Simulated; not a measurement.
# Ni2Nd4O8, a composed functional +U: a self-consistent calculation at fixed positions

Program: an electronic-structure code (development build), plane waves with its own PAW datasets. The cell matches entry 1006025 of the Crystallography Open Database, at 0.966 times its volume per atom.

## Input

Lengths are in Å, energies in eV and positions fractional. Keys for the starting density, mixing and convergence are left out.

```yaml
crystal:
  lattice:
    - [-2.66308367, 0.0, 5.99831471]
    - [0.0, -5.52457884, 0.0]
    - [2.66308367, 0.0, 5.99831471]
  atoms:
    - { symbol: Ni, position: [0.0, 0.0, 0.0] }
    - { symbol: Ni, position: [0.5, 0.5, 0.5] }
    - { symbol: Nd, position: [0.3632, 0.015, 0.3632] }
    - { symbol: Nd, position: [0.8632, 0.485, 0.8632] }
    - { symbol: Nd, position: [0.6368, 0.985, 0.6368] }
    - { symbol: Nd, position: [0.1368, 0.515, 0.1368] }
    - { symbol: O, position: [0.7321, 0.75, 0.2321] }
    - { symbol: O, position: [0.7679, 0.25, 0.2679] }
    - { symbol: O, position: [0.2679, 0.25, 0.7679] }
    - { symbol: O, position: [0.2321, 0.75, 0.7321] }
    - { symbol: O, position: [0.1794, 0.937, 0.1794] }
    - { symbol: O, position: [0.6794, 0.563, 0.6794] }
    - { symbol: O, position: [0.8206, 0.063, 0.8206] }
    - { symbol: O, position: [0.3206, 0.437, 0.3206] }
kpoints:
  mp_grid: { grid: [4, 3, 4], shift: [0.5, 0.5, 0.5] }
magnetization:
  spin_polarized: false
scf:
  occupations: { method: fermi_dirac }
hamiltonian:
  pseudopotentials: { kind: paw }
  xc: { exchange: { rpbe: 0.8, rpw86: 0.2 }, correlation: pbe }
  hubbard:
    projectors: all-electron-ortho-atomic
    sites:
      - { species: Nd, l: f, u_eff: 3.49 }
      - { species: Ni, l: d, u_eff: 5.11 }
basis:
  ecutwfc: 420
```

## Result

- Free energy: -45657.3467 eV per cell, -3261.2390 eV per atom (its zero depends on the PAW datasets)
- Energy extrapolated to zero smearing: -45657.1084 eV per cell
- Valence electrons: 140
- k-points at the start of the run: 24 (the crystal's symmetry wasn't imposed)
- Spin: not polarised

Electrons near each atom are the smooth valence density's integral over a sphere (radii in Å: Ni 1.38, Nd 1.40, O 0.95). The spheres may overlap, only waves up to 11 Å⁻¹ are summed, and the values aren't ionic charges.

| Atom | Electrons |
|---|---|
| Ni 1 | 18.39 |
| Ni 2 | 18.39 |
| Nd 3 | 11.58 |
| Nd 4 | 11.58 |
| Nd 5 | 11.58 |
| Nd 6 | 11.58 |
| O 7 | 5.76 |
| O 8 | 5.76 |
| O 9 | 5.75 |
| O 10 | 5.75 |
| O 11 | 5.66 |
| O 12 | 5.66 |
| O 13 | 5.66 |
| O 14 | 5.66 |

Eigenvalues of the Hubbard occupation matrices (for one spin):

- Ni 1 3d: 0.41 0.90 0.98 0.98 0.99
- Ni 2 3d: 0.41 0.90 0.98 0.98 0.99
- Nd 3 4f: 0.01 0.01 0.02 0.03 0.03 0.54 0.99
- Nd 4 4f: 0.01 0.01 0.02 0.03 0.03 0.54 0.99
- Nd 5 4f: 0.01 0.01 0.02 0.03 0.03 0.54 0.99
- Nd 6 4f: 0.01 0.01 0.02 0.03 0.03 0.54 0.99

Long-wave Fourier components of the smooth valence density, as its integral over the cell times exp(-iG·r), in electrons:

| h k l | d, Å | Re | Im |
|---|---|---|---|
| 1 0 1 | 5.998 | 34.2 | 0.00 |
| 1 1 1 | 4.064 | 4.97 | 0.00 |
| 1 -1 1 | 4.064 | -4.97 | 0.00 |
| 0 1 1 | 3.652 | 16.2 | 0.00 |
| 0 1 -1 | 3.652 | 16.2 | 0.00 |
| 1 1 0 | 3.652 | 16.2 | 0.00 |
| 1 -1 0 | 3.652 | 16.2 | 0.00 |
| 2 0 2 | 2.999 | 14.6 | 0.00 |
| 1 1 2 | 2.768 | 30.4 | 0.04 |
| 1 -1 2 | 2.768 | 30.4 | -0.04 |
| 2 1 1 | 2.768 | 30.4 | -0.04 |
| 2 -1 1 | 2.768 | 30.4 | 0.04 |
| 0 2 0 | 2.762 | 44.2 | 0.00 |
| 1 0 -1 | 2.663 | 48.1 | 0.00 |

This state isn't known to be the ground state.
